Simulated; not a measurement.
# Ce2Sn2Te2, PBE: a self-consistent calculation at fixed positions

Program: an electronic-structure code (development build), plane waves with its own PAW datasets. The cell is a known structure type with other elements put in, at an estimated volume. It was generated, and needn't be a real material.

## Input

Lengths are in Å, energies in eV and positions fractional. Keys for the starting density, mixing and convergence are left out.

```yaml
crystal:
  lattice:
    - [0.0, 5.746927, 0.0]
    - [3.911865, 0.0, 0.0]
    - [1.955933, 2.873464, -7.003695]
  atoms:
    - { symbol: Ce, position: [0.11847, 0.61847, 0.76306] }
    - { symbol: Ce, position: [0.88153, 0.38153, 0.23694] }
    - { symbol: Sn, position: [0.25672, 0.0, 0.0] }
    - { symbol: Sn, position: [0.74328, 0.0, 0.0] }
    - { symbol: Te, position: [0.29073, 0.29073, 0.41854] }
    - { symbol: Te, position: [0.70927, 0.70927, 0.58146] }
kpoints:
  mp_grid: { grid: [4, 5, 3], shift: [0.5, 0.0, 0.0] }
magnetization:
  spin_polarized: false
scf:
  occupations: { method: fermi_dirac }
  lower_state_search: "off"
hamiltonian:
  pseudopotentials: { kind: paw }
  xc: pbe
basis:
  ecutwfc: 420
```

## Result

- Free energy: -39161.2963 eV per cell, -6526.8827 eV per atom (its zero depends on the PAW datasets)
- Energy extrapolated to zero smearing: -39161.1304 eV per cell
- Valence electrons: 84
- k-points at the start of the run: 30
- Spin: not polarised

Electrons near each atom are the smooth valence density's integral over a sphere (radii in Å: Ce 1.40, Sn 1.40, Te 1.40). The spheres may overlap, only waves up to 11 Å⁻¹ are summed, and the values aren't ionic charges.

| Atom | Electrons |
|---|---|
| Ce 1 | 9.55 |
| Ce 2 | 9.55 |
| Sn 3 | 12.50 |
| Sn 4 | 12.50 |
| Te 5 | 14.17 |
| Te 6 | 14.17 |

Long-wave Fourier components of the smooth valence density, as its integral over the cell times exp(-iG·r), in electrons:

| h k l | d, Å | Re | Im |
|---|---|---|---|
| 0 0 1 | 7.004 | 1.60 | 0.00 |
| 1 0 0 | 5.317 | 4.97 | 0.00 |
| 1 0 1 | 5.317 | 4.97 | 0.00 |
| 0 1 0 | 3.768 | 4.35 | 0.00 |
| 0 1 1 | 3.768 | 4.35 | 0.00 |
| 1 0 2 | 3.624 | 7.02 | 0.00 |
| 1 0 -1 | 3.624 | 7.02 | 0.00 |
| 0 0 2 | 3.502 | 18.2 | 0.00 |
| 1 -1 0 | 3.234 | 9.05 | 0.00 |
| 1 1 1 | 3.234 | 9.06 | 0.00 |
| 0 1 2 | 2.999 | 34.8 | 0.00 |
| 0 1 -1 | 2.999 | 34.8 | 0.00 |
| 1 1 0 | 2.936 | -17.4 | 0.00 |
| 1 -1 1 | 2.936 | -17.4 | 0.00 |

This state isn't known to be the ground state.
